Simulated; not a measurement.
# Se4Ta2, a composed functional: a self-consistent calculation at fixed positions

Program: an electronic-structure code (development build), plane waves with its own PAW datasets. The cell is strained, with displaced atoms. It was generated, and needn't be a real material.

## Input

Lengths are in Å, energies in eV and positions fractional. Keys for the starting density, mixing and convergence are left out.

```yaml
crystal:
  lattice:
    - [5.152939, 2.936826, 0.059568]
    - [-1.735007, 2.966895, -0.021801]
    - [1.793444, 0.975808, 6.500007]
  atoms:
    - { symbol: Se, position: [0.247944, 0.463663, 0.753847] }
    - { symbol: Se, position: [0.749428, 0.993688, 0.771382] }
    - { symbol: Se, position: [0.282492, 0.009258, 0.244824] }
    - { symbol: Se, position: [0.752563, 0.490136, 0.244149] }
    - { symbol: Ta, position: [0.992946, 0.001341, 0.981191] }
    - { symbol: Ta, position: [0.483251, 0.522342, 0.027535] }
kpoints:
  mp_grid: { grid: [3, 5, 3], shift: [0.0, 0.0, 0.5] }
magnetization:
  spin_polarized: false
scf:
  occupations: { method: methfessel_paxton, width: 0.1251 }
  lower_state_search: "off"
hamiltonian:
  pseudopotentials: { kind: paw }
  xc: { exchange: { rpbe: 0.47, b88: 0.53 }, correlation: lyp }
basis:
  ecutwfc: 420
```

## Result

- Free energy: -41803.5789 eV per cell, -6967.2631 eV per atom (its zero depends on the PAW datasets)
- Energy extrapolated to zero smearing: -41803.5779 eV per cell
- Valence electrons: 90
- k-points at the start of the run: 23
- Spin: not polarised

Electrons near each atom are the smooth valence density's integral over a sphere (radii in Å: Se 1.40, Ta 1.40). The spheres may overlap, only waves up to 11 Å⁻¹ are summed, and the values aren't ionic charges.

| Atom | Electrons |
|---|---|
| Se 1 | 15.29 |
| Se 2 | 15.36 |
| Se 3 | 15.45 |
| Se 4 | 15.28 |
| Ta 5 | 11.49 |
| Ta 6 | 11.58 |

Long-wave Fourier components of the smooth valence density, as its integral over the cell times exp(-iG·r), in electrons:

| h k l | d, Å | Re | Im |
|---|---|---|---|
| 0 0 1 | 6.479 | 24.9 | -0.70 |
| 1 0 0 | 5.641 | -2.46 | -0.32 |
| 1 0 1 | 5.107 | 0.23 | 6.57 |
| 1 0 -1 | 3.722 | -0.18 | -3.84 |
| 0 1 0 | 3.437 | 0.36 | -2.61 |
| 1 0 2 | 3.281 | -0.44 | 4.16 |
| 0 0 2 | 3.239 | -31.7 | 1.25 |
| 0 1 -1 | 3.052 | 0.37 | -1.34 |
| 0 1 1 | 3.020 | 2.20 | 2.93 |
| 1 -1 0 | 2.944 | 13.0 | 1.86 |
| 2 0 1 | 2.940 | 15.3 | 0.94 |
| 1 1 0 | 2.926 | 7.46 | 0.05 |
| 1 -1 1 | 2.873 | -29.6 | 7.54 |
| 1 1 1 | 2.830 | -29.4 | -0.12 |

This state isn't known to be the ground state.
